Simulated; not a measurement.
# La3Mg3Si3, PBE: a self-consistent calculation at fixed positions

Program: an electronic-structure code (development build), plane waves with its own PAW datasets. The cell is a known structure type with other elements put in, then strained and with its atoms displaced. It was generated, and needn't be a real material.

## Input

Lengths are in Å, energies in eV and positions fractional. Keys for the starting density, mixing and convergence are left out.

```yaml
crystal:
  lattice:
    - [7.384844, -0.134562, 0.077622]
    - [-3.808956, 6.333071, -0.044922]
    - [0.047473, -0.004316, 4.396002]
  atoms:
    - { symbol: La, position: [0.419483, 0.967364, 0.008123] }
    - { symbol: La, position: [0.550867, 0.573941, 0.073958] }
    - { symbol: La, position: [0.024851, 0.442325, 0.061491] }
    - { symbol: Mg, position: [0.749191, 0.009793, 0.460607] }
    - { symbol: Mg, position: [0.211546, 0.219502, 0.426051] }
    - { symbol: Mg, position: [0.98467, 0.75629, 0.50182] }
    - { symbol: Si, position: [0.002434, 0.031733, 0.9729] }
    - { symbol: Si, position: [0.666904, 0.307891, 0.514815] }
    - { symbol: Si, position: [0.319439, 0.668592, 0.454744] }
kpoints:
  mp_grid: { grid: [3, 3, 4], shift: [0.0, 0.0, 0.0] }
magnetization:
  spin_polarized: false
scf:
  occupations: { method: fermi_dirac }
  lower_state_search: "off"
hamiltonian:
  pseudopotentials: { kind: paw }
  xc: pbe
basis:
  ecutwfc: 420
```

## Result

- Free energy: -26430.7978 eV per cell, -2936.7553 eV per atom (its zero depends on the PAW datasets)
- Energy extrapolated to zero smearing: -26430.6915 eV per cell
- Valence electrons: 75
- k-points at the start of the run: 19
- Spin: not polarised

Electrons near each atom are the smooth valence density's integral over a sphere (radii in Å: La 1.40, Mg 1.40, Si 1.40). The spheres may overlap, only waves up to 11 Å⁻¹ are summed, and the values aren't ionic charges.

| Atom | Electrons |
|---|---|
| La 1 | 8.36 |
| La 2 | 8.34 |
| La 3 | 8.44 |
| Mg 4 | 9.15 |
| Mg 5 | 9.16 |
| Mg 6 | 9.00 |
| Si 7 | 3.28 |
| Si 8 | 3.25 |
| Si 9 | 3.60 |

Long-wave Fourier components of the smooth valence density, as its integral over the cell times exp(-iG·r), in electrons:

| h k l | d, Å | Re | Im |
|---|---|---|---|
| 1 -1 0 | 6.463 | 1.66 | 4.20 |
| 0 1 0 | 6.263 | 4.21 | 1.28 |
| 1 0 0 | 6.258 | 4.20 | -1.82 |
| 0 0 1 | 4.395 | -7.27 | -11.6 |
| 1 -2 0 | 3.692 | -8.64 | 6.36 |
| 2 -1 0 | 3.690 | -4.07 | -6.80 |
| 1 -1 1 | 3.668 | -4.35 | -1.44 |
| 1 0 1 | 3.627 | -12.1 | -3.15 |
| 1 -1 -1 | 3.602 | -12.2 | 4.82 |
| 0 1 -1 | 3.600 | -7.10 | -0.91 |
| 0 1 1 | 3.595 | -12.1 | 2.48 |
| 1 1 0 | 3.578 | -7.20 | 3.84 |
| 1 0 -1 | 3.568 | -8.40 | -3.56 |
| 2 -2 0 | 3.232 | 3.79 | -1.76 |

This state isn't known to be the ground state.
